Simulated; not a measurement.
# Tb2H2Ge2Co2, PBE +U: a self-consistent calculation at fixed positions

Program: an electronic-structure code (development build), plane waves with its own PAW datasets. The cell is a known structure type with other elements put in, at an estimated volume. It was generated, and needn't be a real material.

## Input

Lengths are in Å, energies in eV and positions fractional. Keys for the starting density, mixing and convergence are left out.

```yaml
crystal:
  lattice:
    - [4.01083194, 0.0, 0.0]
    - [0.0, 4.01083194, 0.0]
    - [0.0, 0.0, 7.67915525]
  atoms:
    - { symbol: Tb, position: [0.25, 0.25, 0.6709] }
    - { symbol: Tb, position: [0.75, 0.75, 0.3291] }
    - { symbol: H, position: [0.25, 0.75, 0.5] }
    - { symbol: H, position: [0.75, 0.25, 0.5] }
    - { symbol: Ge, position: [0.25, 0.25, 0.1643] }
    - { symbol: Ge, position: [0.75, 0.75, 0.8357] }
    - { symbol: Co, position: [0.75, 0.25, 0.0] }
    - { symbol: Co, position: [0.25, 0.75, 0.0] }
kpoints:
  mp_grid: { grid: [5, 5, 3], shift: [0.5, 0.5, 0.0] }
magnetization:
  spin_polarized: true
scf:
  occupations: { method: fermi_dirac }
hamiltonian:
  pseudopotentials: { kind: paw }
  xc: pbe
  hubbard:
    projectors: all-electron-ortho-atomic
    sites:
      - { species: Co, l: d, u_eff: 2.89 }
      - { species: Tb, l: f, u_eff: 7.31 }
basis:
  ecutwfc: 420
```

## Result

- Free energy: -38761.7266 eV per cell, -4845.2158 eV per atom (its zero depends on the PAW datasets)
- Energy extrapolated to zero smearing: -38761.6775 eV per cell
- Valence electrons: 102
- k-points at the start of the run: 38 (the crystal's symmetry wasn't imposed)
- Spin: collinear
- Total spin moment of the cell: about 12.4 μB

Electrons near each atom are the smooth valence density's integral over a sphere (radii in Å: Tb 1.40, H 0.66, Ge 1.40, Co 1.39). The spheres may overlap, only waves up to 11 Å⁻¹ are summed, and the values aren't ionic charges. The spin moments are the program's own, from other spheres that don't overlap.

| Atom | Electrons | Spin moment, μB |
|---|---|---|
| Tb 1 | 16.61 | 5.98 |
| Tb 2 | 16.62 | 5.98 |
| H 3 | 0.65 | -0.01 |
| H 4 | 0.65 | 0.00 |
| Ge 5 | 13.24 | -0.01 |
| Ge 6 | 13.24 | -0.01 |
| Co 7 | 16.76 | -1.50 |
| Co 8 | 16.76 | 1.48 |

Long-wave Fourier components of the smooth valence density, as its integral over the cell times exp(-iG·r), in electrons:

| h k l | d, Å | Re | Im |
|---|---|---|---|
| 0 0 1 | 7.679 | 27.4 | 0.00 |
| 0 0 2 | 3.840 | 4.43 | 0.00 |
| 0 1 1 | 3.555 | 4.47 | 0.00 |
| 0 1 -1 | 3.555 | -4.47 | 0.00 |
| 1 0 1 | 3.555 | 4.47 | 0.00 |
| 1 0 -1 | 3.555 | -4.47 | 0.00 |
| 1 1 0 | 2.836 | -14.7 | 0.00 |
| 1 -1 0 | 2.836 | 14.7 | 0.00 |
| 0 1 2 | 2.774 | -34.2 | 0.00 |
| 0 1 -2 | 2.774 | 34.2 | 0.00 |
| 1 0 2 | 2.774 | -34.2 | 0.00 |
| 1 0 -2 | 2.774 | 34.2 | 0.00 |
| 1 1 1 | 2.660 | 22.9 | 0.00 |
| 1 1 -1 | 2.660 | 22.9 | 0.00 |

This state isn't known to be the ground state. An open f shell has many self-consistent states, and a run often ends in a higher one.
